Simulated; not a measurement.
# FeSc3C4, PBE: a self-consistent calculation at fixed positions

Program: an electronic-structure code (development build), plane waves with its own PAW datasets. The cell is strained, with displaced atoms. It was generated, and needn't be a real material.

## Input

Lengths are in Å, energies in eV and positions fractional. Keys for the starting density, mixing and convergence are left out.

```yaml
crystal:
  lattice:
    - [-0.058021, 4.311465, 0.010161]
    - [3.430362, -0.044609, -0.031134]
    - [1.742063, 2.119403, -5.911164]
  atoms:
    - { symbol: Fe, position: [0.04279, 0.49617, 0.962537] }
    - { symbol: Sc, position: [0.502611, 0.013957, 0.008158] }
    - { symbol: Sc, position: [0.81667, 0.811594, 0.386316] }
    - { symbol: Sc, position: [0.19518, 0.186721, 0.613062] }
    - { symbol: C, position: [0.446241, 0.598527, 0.771418] }
    - { symbol: C, position: [0.791665, 0.66649, 0.75551] }
    - { symbol: C, position: [0.566564, 0.387228, 0.226541] }
    - { symbol: C, position: [0.203938, 0.378125, 0.250716] }
kpoints:
  mp_grid: { grid: [5, 6, 3], shift: [0.0, 0.0, 0.0] }
magnetization:
  spin_polarized: false
scf:
  occupations: { method: fermi_dirac }
  lower_state_search: "off"
hamiltonian:
  pseudopotentials: { kind: paw }
  xc: pbe
basis:
  ecutwfc: 420
```

## Result

- Free energy: -11894.1259 eV per cell, -1486.7657 eV per atom (its zero depends on the PAW datasets)
- Energy extrapolated to zero smearing: -11894.0454 eV per cell
- Valence electrons: 65
- k-points at the start of the run: 46
- Spin: not polarised

Electrons near each atom are the smooth valence density's integral over a sphere (radii in Å: Fe 1.40, Sc 1.40, C 1.06). The spheres may overlap, only waves up to 11 Å⁻¹ are summed, and the values aren't ionic charges.

| Atom | Electrons |
|---|---|
| Fe 1 | 16.76 |
| Sc 2 | 10.15 |
| Sc 3 | 9.90 |
| Sc 4 | 9.97 |
| C 5 | 4.33 |
| C 6 | 4.17 |
| C 7 | 4.03 |
| C 8 | 4.04 |

Long-wave Fourier components of the smooth valence density, as its integral over the cell times exp(-iG·r), in electrons:

| h k l | d, Å | Re | Im |
|---|---|---|---|
| 0 0 1 | 5.900 | 10.5 | 2.86 |
| 1 0 0 | 4.054 | 6.87 | -3.35 |
| 1 0 1 | 4.043 | 6.15 | -0.09 |
| 0 1 1 | 3.309 | -8.36 | -3.55 |
| 0 1 0 | 3.277 | -7.13 | -0.63 |
| 0 0 2 | 2.950 | 9.11 | 4.70 |
| 1 0 -1 | 2.912 | -5.34 | -5.07 |
| 1 0 2 | 2.899 | -2.69 | 3.27 |
| 1 -1 0 | 2.719 | 0.21 | 2.40 |
| 1 1 1 | 2.650 | -1.72 | 0.46 |
| 0 1 2 | 2.609 | -8.45 | -6.50 |
| 0 1 -1 | 2.561 | -9.28 | 1.68 |
| 1 -1 -1 | 2.486 | -21.7 | 3.92 |
| 1 -1 1 | 2.453 | -23.1 | 1.48 |

This state isn't known to be the ground state.
